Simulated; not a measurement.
# RbZn4As3, r2SCAN: a self-consistent calculation at fixed positions

Program: an electronic-structure code (development build), plane waves with its own PAW datasets. The cell is strained, with displaced atoms. It was generated, and needn't be a real material.

## Input

Lengths are in Å, energies in eV and positions fractional. Keys for the starting density, mixing and convergence are left out.

```yaml
crystal:
  lattice:
    - [4.167018, 0.020888, -0.006775]
    - [0.020888, 4.247146, -0.046689]
    - [-0.016819, -0.1159, 10.068007]
  atoms:
    - { symbol: Rb, position: [0.991107, 0.994713, 0.498736] }
    - { symbol: Zn, position: [0.066048, 0.427053, 0.170973] }
    - { symbol: Zn, position: [0.487775, 0.988027, 0.16025] }
    - { symbol: Zn, position: [0.983393, 0.475369, 0.825589] }
    - { symbol: Zn, position: [0.515476, 0.026315, 0.825786] }
    - { symbol: As, position: [0.472637, 0.477777, 0.313523] }
    - { symbol: As, position: [0.548195, 0.496402, 0.7089] }
    - { symbol: As, position: [0.035502, 0.962188, 0.984641] }
kpoints:
  mp_grid: { grid: [4, 4, 2], shift: [0.0, 0.0, 0.5] }
magnetization:
  spin_polarized: false
scf:
  occupations: { method: fermi_dirac }
  lower_state_search: "off"
hamiltonian:
  pseudopotentials: { kind: paw }
  xc: r2scan
basis:
  ecutwfc: 500
```

## Result

- Free energy: -31176.1842 eV per cell, -3897.0230 eV per atom (its zero depends on the PAW datasets)
- Energy extrapolated to zero smearing: -31176.1797 eV per cell
- Valence electrons: 102
- k-points at the start of the run: 16
- Spin: not polarised

Electrons near each atom are the smooth valence density's integral over a sphere (radii in Å: Rb 1.40, Zn 1.40, As 1.40). The spheres may overlap, only waves up to 11 Å⁻¹ are summed, and the values aren't ionic charges.

| Atom | Electrons |
|---|---|
| Rb 1 | 7.47 |
| Zn 2 | 11.30 |
| Zn 3 | 11.15 |
| Zn 4 | 11.46 |
| Zn 5 | 11.35 |
| As 6 | 14.20 |
| As 7 | 14.43 |
| As 8 | 14.19 |

Long-wave Fourier components of the smooth valence density, as its integral over the cell times exp(-iG·r), in electrons:

| h k l | d, Å | Re | Im |
|---|---|---|---|
| 0 0 1 | 10.066 | 19.0 | 2.59 |
| 0 0 2 | 5.033 | -23.1 | 4.28 |
| 0 1 0 | 4.246 | -5.73 | -5.68 |
| 1 0 0 | 4.167 | -6.85 | -3.51 |
| 0 1 -1 | 3.944 | 16.4 | 0.43 |
| 0 1 1 | 3.881 | 12.5 | 0.11 |
| 1 0 -1 | 3.854 | 22.9 | -5.55 |
| 1 0 1 | 3.846 | 1.62 | -3.11 |
| 0 0 3 | 3.355 | -12.0 | -3.66 |
| 0 1 -2 | 3.282 | 32.1 | 8.91 |
| 1 0 -2 | 3.215 | 31.7 | -3.10 |
| 0 1 2 | 3.210 | 31.7 | 5.74 |
| 1 0 2 | 3.205 | 28.3 | -1.56 |
| 1 1 0 | 2.989 | 0.63 | -0.81 |

This state isn't known to be the ground state.
